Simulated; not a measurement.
# F6CrHg, LDA with spin-orbit coupling: a self-consistent calculation at fixed positions

Program: an electronic-structure code (development build), plane waves with its own PAW datasets. The cell is a crystal's, with a point defect. It was generated, and needn't be a real material.

## Input

Lengths are in Å, energies in eV and positions fractional. Keys for the starting density, mixing and convergence are left out.

```yaml
crystal:
  lattice:
    - [5.102292, -0.034135, 0.000516]
    - [-2.580708, 4.402294, 0.001464]
    - [0.020186, -2.921637, 4.710229]
  atoms:
    - { symbol: F, position: [0.239089, 0.857766, 0.780427] }
    - { symbol: F, position: [0.922824, 0.166951, 0.773472] }
    - { symbol: F, position: [0.605184, 0.562311, 0.794959] }
    - { symbol: F, position: [0.765334, 0.135665, 0.223263] }
    - { symbol: Cr, position: [0.096117, 0.831347, 0.210012], spin: 3, spin_axis: [0.00364, -0.5271, 0.84979] }
    - { symbol: F, position: [0.37778, 0.447117, 0.208007] }
    - { symbol: F, position: [0.987442, 0.978346, 0.993592] }
    - { symbol: Hg, position: [0.503929, 0.03141, 0.503588] }
kpoints:
  mp_grid: { grid: [4, 5, 4], shift: [0.5, 0.0, 0.0] }
magnetization:
  noncollinear: true
  spin_orbit: true
scf:
  occupations: { method: fermi_dirac, width: 0.1275 }
hamiltonian:
  pseudopotentials: { kind: paw_fr }
  xc: lda
basis:
  ecutwfc: 420
```

## Result

- Free energy: -21631.9284 eV per cell, -2703.9911 eV per atom (its zero depends on the PAW datasets)
- Energy extrapolated to zero smearing: -21631.8218 eV per cell
- Valence electrons: 76
- k-points at the start of the run: 80
- Spin: spinor wavefunctions
- Total spin moment of the cell: about (-1.4, 0.0, 1.7) μB

Electrons near each atom are the smooth valence density's integral over a sphere (radii in Å: F 0.96, Cr 1.40, Hg 1.40). The spheres may overlap, only waves up to 11 Å⁻¹ are summed, and the values aren't ionic charges. The spin moments are the program's own, under a smooth weight round each atom that overlaps its neighbours', so an atom can show some of a neighbour's spin and they needn't add up to the total.

| Atom | Electrons | Spin moment (x, y, z), μB |
|---|---|---|
| F 1 | 6.55 | 0.12, 0.00, -0.14 |
| F 2 | 6.58 | 0.09, 0.00, -0.10 |
| F 3 | 6.55 | 0.17, 0.00, -0.21 |
| F 4 | 6.58 | 0.08, 0.00, -0.09 |
| Cr 5 | 13.41 | -1.93, 0.03, 2.31 |
| F 6 | 6.53 | 0.12, 0.00, -0.14 |
| F 7 | 6.54 | 0.28, 0.00, -0.34 |
| Hg 8 | 18.81 | -0.08, 0.00, 0.09 |

Long-wave Fourier components of the smooth valence density, as its integral over the cell times exp(-iG·r), in electrons:

| h k l | d, Å | Re | Im |
|---|---|---|---|
| 0 0 1 | 4.711 | -0.41 | -4.12 |
| 1 -1 0 | 4.233 | -7.09 | -6.34 |
| 1 0 0 | 4.188 | -3.24 | -3.15 |
| 0 1 -1 | 4.187 | -9.87 | 7.25 |
| 1 -1 1 | 3.757 | 17.6 | 1.83 |
| 0 1 0 | 3.727 | 24.3 | 2.30 |
| 1 0 -1 | 3.725 | 25.0 | 2.45 |
| 1 -1 -1 | 2.764 | 20.6 | -0.55 |
| 1 0 1 | 2.752 | 13.2 | -3.70 |
| 0 1 -2 | 2.750 | 11.7 | -2.89 |
| 1 -2 1 | 2.551 | 1.15 | 5.69 |
| 2 -1 0 | 2.551 | -4.31 | -0.43 |
| 1 1 -1 | 2.522 | 0.41 | 2.29 |
| 1 -1 2 | 2.384 | -7.21 | 0.54 |

This state isn't known to be the ground state.
